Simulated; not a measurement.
# Ge8Li8Al7Sr, a composed functional: a self-consistent calculation at fixed positions

Program: an electronic-structure code (development build), plane waves with its own PAW datasets. The cell is a crystal's, with a point defect. It was generated, and needn't be a real material.

## Input

Lengths are in Å, energies in eV and positions fractional. Keys for the starting density, mixing and convergence are left out.

```yaml
crystal:
  lattice:
    - [-3.033305, 6.215897, 3.289088]
    - [5.905701, 0.178888, 6.059493]
    - [6.180708, 6.321006, -0.096119]
  atoms:
    - { symbol: Ge, position: [0.236543, 0.362504, 0.231736] }
    - { symbol: Ge, position: [0.26218, 0.370365, 0.773735] }
    - { symbol: Ge, position: [0.251339, 0.87365, 0.23445] }
    - { symbol: Ge, position: [0.254009, 0.90321, 0.76261] }
    - { symbol: Ge, position: [0.76178, 0.178565, 0.218003] }
    - { symbol: Ge, position: [0.740548, 0.125606, 0.786476] }
    - { symbol: Ge, position: [0.743411, 0.633292, 0.240135] }
    - { symbol: Ge, position: [0.7363, 0.598379, 0.780561] }
    - { symbol: Li, position: [0.390525, 0.592852, 0.334799] }
    - { symbol: Li, position: [0.412005, 0.583803, 0.859309] }
    - { symbol: Li, position: [0.377455, 0.057651, 0.406324] }
    - { symbol: Li, position: [0.422817, 0.037756, 0.862272] }
    - { symbol: Li, position: [0.853335, 0.314957, 0.329103] }
    - { symbol: Li, position: [0.859213, 0.308128, 0.90407] }
    - { symbol: Li, position: [0.856908, 0.832669, 0.348491] }
    - { symbol: Li, position: [0.864917, 0.803149, 0.838133] }
    - { symbol: Al, position: [0.144744, 0.157925, 0.13421] }
    - { symbol: Al, position: [0.109996, 0.166408, 0.670744] }
    - { symbol: Al, position: [0.079897, 0.694756, 0.121297] }
    - { symbol: Al, position: [0.168696, 0.702225, 0.575553] }
    - { symbol: Al, position: [0.573329, 0.931421, 0.110063] }
    - { symbol: Al, position: [0.592328, 0.919694, 0.648374] }
    - { symbol: Al, position: [0.586499, 0.411748, 0.155713] }
    - { symbol: Sr, position: [0.610507, 0.451089, 0.642001] }
kpoints:
  mp_grid: { grid: [3, 3, 3], shift: [0.0, 0.0, 0.5] }
magnetization:
  spin_polarized: false
scf:
  occupations: { method: fermi_dirac }
  lower_state_search: "off"
hamiltonian:
  pseudopotentials: { kind: paw }
  xc: { exchange: { rpbe: 0.27, slater: 0.73 }, correlation: lyp }
basis:
  ecutwfc: 420
```

## Result

- Free energy: -42327.5032 eV per cell, -1763.6460 eV per atom (its zero depends on the PAW datasets)
- Energy extrapolated to zero smearing: -42327.4048 eV per cell
- Valence electrons: 167
- k-points at the start of the run: 14
- Spin: not polarised

Electrons near each atom are the smooth valence density's integral over a sphere (radii in Å: Ge 1.40, Li 1.40, Al 1.40, Sr 1.40). The spheres may overlap, only waves up to 11 Å⁻¹ are summed, and the values aren't ionic charges.

| Atom | Electrons |
|---|---|
| Ge 1 | 12.98 |
| Ge 2 | 13.08 |
| Ge 3 | 13.32 |
| Ge 4 | 13.19 |
| Ge 5 | 13.15 |
| Ge 6 | 13.12 |
| Ge 7 | 13.10 |
| Ge 8 | 13.15 |
| Li 9 | 2.85 |
| Li 10 | 2.94 |
| Li 11 | 2.74 |
| Li 12 | 3.08 |
| Li 13 | 3.04 |
| Li 14 | 2.99 |
| Li 15 | 2.66 |
| Li 16 | 2.78 |
| Al 17 | 2.10 |
| Al 18 | 1.97 |
| Al 19 | 1.94 |
| Al 20 | 1.85 |
| Al 21 | 2.12 |
| Al 22 | 1.95 |
| Al 23 | 2.17 |
| Sr 24 | 8.49 |

Long-wave Fourier components of the smooth valence density, as the integral over the cell of the density times exp(-iG·r), in electrons:

| h k l | d, Å | Re | Im |
|---|---|---|---|
| 0 1 1 | 7.324 | 5.31 | -4.06 |
| 0 1 0 | 7.300 | -6.45 | -6.67 |
| 0 0 1 | 7.286 | 11.7 | 4.29 |
| 1 0 0 | 7.256 | -9.88 | 4.79 |
| 1 0 1 | 6.220 | 0.13 | -7.27 |
| 1 1 1 | 5.755 | -2.99 | 4.09 |
| 1 -1 0 | 5.486 | 1.95 | -10.0 |
| 1 1 0 | 4.862 | 7.78 | -11.9 |
| 1 -1 -1 | 4.710 | -8.47 | -0.18 |
| 1 0 -1 | 4.481 | 5.10 | 10.3 |
| 1 1 2 | 4.235 | -5.34 | 1.46 |
| 0 2 1 | 4.227 | -3.66 | 17.8 |
| 0 1 2 | 4.219 | 1.20 | 7.47 |
| 0 1 -1 | 4.204 | 1.09 | -2.35 |

This state isn't known to be the ground state.
